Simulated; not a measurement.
# SiGe, r2SCAN: a self-consistent calculation at fixed positions

Program: an electronic-structure code (development build), plane waves with its own PAW datasets. The cell is a known structure type with other elements put in, at an estimated volume, with no exact symmetry. It was generated, and needn't be a real material.

## Input

Lengths are in Å, energies in eV and positions fractional. Keys for the starting density, mixing and convergence are left out.

```yaml
crystal:
  lattice:
    - [0.11205285, 2.49309408, 2.57386759]
    - [2.71806935, 0.07787829, 2.60804115]
    - [2.68470525, 2.49390454, 0.11124139]
  atoms:
    - { symbol: Si, position: [0.006278, 0.999745, 0.984909] }
    - { symbol: Ge, position: [0.237635, 0.251107, 0.275874] }
kpoints:
  mp_grid: { grid: [6, 6, 6], shift: [0.0, 0.0, 0.0] }
magnetization:
  spin_polarized: false
scf:
  occupations: { method: tetrahedron }
  lower_state_search: "off"
hamiltonian:
  pseudopotentials: { kind: paw }
  xc: r2scan
basis:
  ecutwfc: 500
```

## Result

- Free energy: -4940.5463 eV per cell, -2470.2732 eV per atom (its zero depends on the PAW datasets)
- Valence electrons: 18
- k-points at the start of the run: 112
- Spin: not polarised

Electrons near each atom are the smooth valence density's integral over a sphere (radii in Å: Si 1.40, Ge 1.40). The spheres may overlap, only waves up to 11 Å⁻¹ are summed, and the values aren't ionic charges.

| Atom | Electrons |
|---|---|
| Si 1 | 4.17 |
| Ge 2 | 13.91 |

Long-wave Fourier components of the smooth valence density, as its integral over the cell times exp(-iG·r), in electrons:

| h k l | d, Å | Re | Im |
|---|---|---|---|
| 1 1 1 | 3.049 | 2.10 | 9.92 |
| 0 1 0 | 2.925 | 0.99 | -9.64 |
| 1 0 0 | 2.881 | 1.75 | -9.56 |
| 0 0 1 | 2.879 | -0.54 | -9.34 |
| 0 1 1 | 2.641 | -8.16 | 1.61 |
| 1 1 0 | 2.531 | -8.13 | -0.63 |
| 1 0 1 | 2.453 | -8.01 | 0.78 |
| 1 2 1 | 1.880 | 6.84 | -0.68 |
| 1 1 2 | 1.825 | 6.40 | -1.71 |
| 2 1 1 | 1.788 | 6.54 | -0.09 |
| 1 0 -1 | 1.779 | 6.20 | 1.58 |
| 1 -1 0 | 1.771 | 6.40 | 0.56 |
| 0 1 -1 | 1.736 | 6.15 | 1.01 |
| 1 2 2 | 1.619 | -1.83 | -5.73 |

This state isn't known to be the ground state.
